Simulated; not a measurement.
# Cu2CaS2, PBE: a self-consistent calculation at fixed positions

Program: an electronic-structure code (development build), plane waves with its own PAW datasets. The cell is strained, with displaced atoms. It was generated, and needn't be a real material.

## Input

Lengths are in Å, energies in eV and positions fractional. Keys for the starting density, mixing and convergence are left out.

```yaml
crystal:
  lattice:
    - [2.008417, 3.434058, 0.038306]
    - [-2.009073, 3.434437, 0.028178]
    - [0.016768, 0.063548, 6.625111]
  atoms:
    - { symbol: Cu, position: [0.338934, 0.338359, 0.374977], spin: 1, spin_axis: [0.26368, 0.26167, -0.92844] }
    - { symbol: Cu, position: [0.653254, 0.65391, 0.622164], spin: 1, spin_axis: [-0.55909, -0.68833, -0.46219] }
    - { symbol: Ca, position: [0.020278, 0.997833, 0.989008] }
    - { symbol: S, position: [0.319618, 0.368779, 0.732276] }
    - { symbol: S, position: [0.652068, 0.649714, 0.256813] }
kpoints:
  mp_grid: { grid: [5, 5, 3], shift: [0.5, 0.5, 0.5] }
magnetization:
  noncollinear: true
  spin_orbit: false
scf:
  occupations: { method: fermi_dirac }
hamiltonian:
  pseudopotentials: { kind: paw }
  xc: pbe
basis:
  ecutwfc: 420
```

## Result

- Free energy: -16875.8534 eV per cell, -3375.1707 eV per atom (its zero depends on the PAW datasets)
- Energy extrapolated to zero smearing: -16875.8534 eV per cell
- Valence electrons: 60
- k-points at the start of the run: 38
- Spin: spinor wavefunctions, with every site's spin moment under 0.01 μB

Electrons near each atom are the smooth valence density's integral over a sphere (radii in Å: Cu 1.40, Ca 1.40, S 1.32). The spheres may overlap, only waves up to 11 Å⁻¹ are summed, and the values aren't ionic charges.

| Atom | Electrons |
|---|---|
| Cu 1 | 18.55 |
| Cu 2 | 18.57 |
| Ca 3 | 8.44 |
| S 4 | 5.50 |
| S 5 | 5.46 |

Long-wave Fourier components of the smooth valence density, as its integral over the cell times exp(-iG·r), in electrons:

| h k l | d, Å | Re | Im |
|---|---|---|---|
| 0 0 1 | 6.624 | -17.7 | 0.32 |
| 0 1 0 | 3.468 | -14.8 | -0.08 |
| 1 0 0 | 3.467 | -14.1 | -1.52 |
| 1 1 0 | 3.434 | -8.24 | -1.38 |
| 0 0 2 | 3.312 | 0.41 | 0.44 |
| 1 0 1 | 3.090 | 4.99 | 0.08 |
| 0 1 1 | 3.079 | 4.40 | 0.18 |
| 1 1 1 | 3.073 | 27.9 | 0.98 |
| 0 1 -1 | 3.066 | 30.5 | 0.51 |
| 1 0 -1 | 3.054 | 29.8 | -0.93 |
| 1 1 -1 | 3.025 | 0.09 | -1.47 |
| 1 0 2 | 2.412 | 27.2 | 1.17 |
| 1 1 2 | 2.407 | -17.9 | -1.34 |
| 0 1 2 | 2.402 | 27.6 | 1.60 |

This state isn't known to be the ground state.
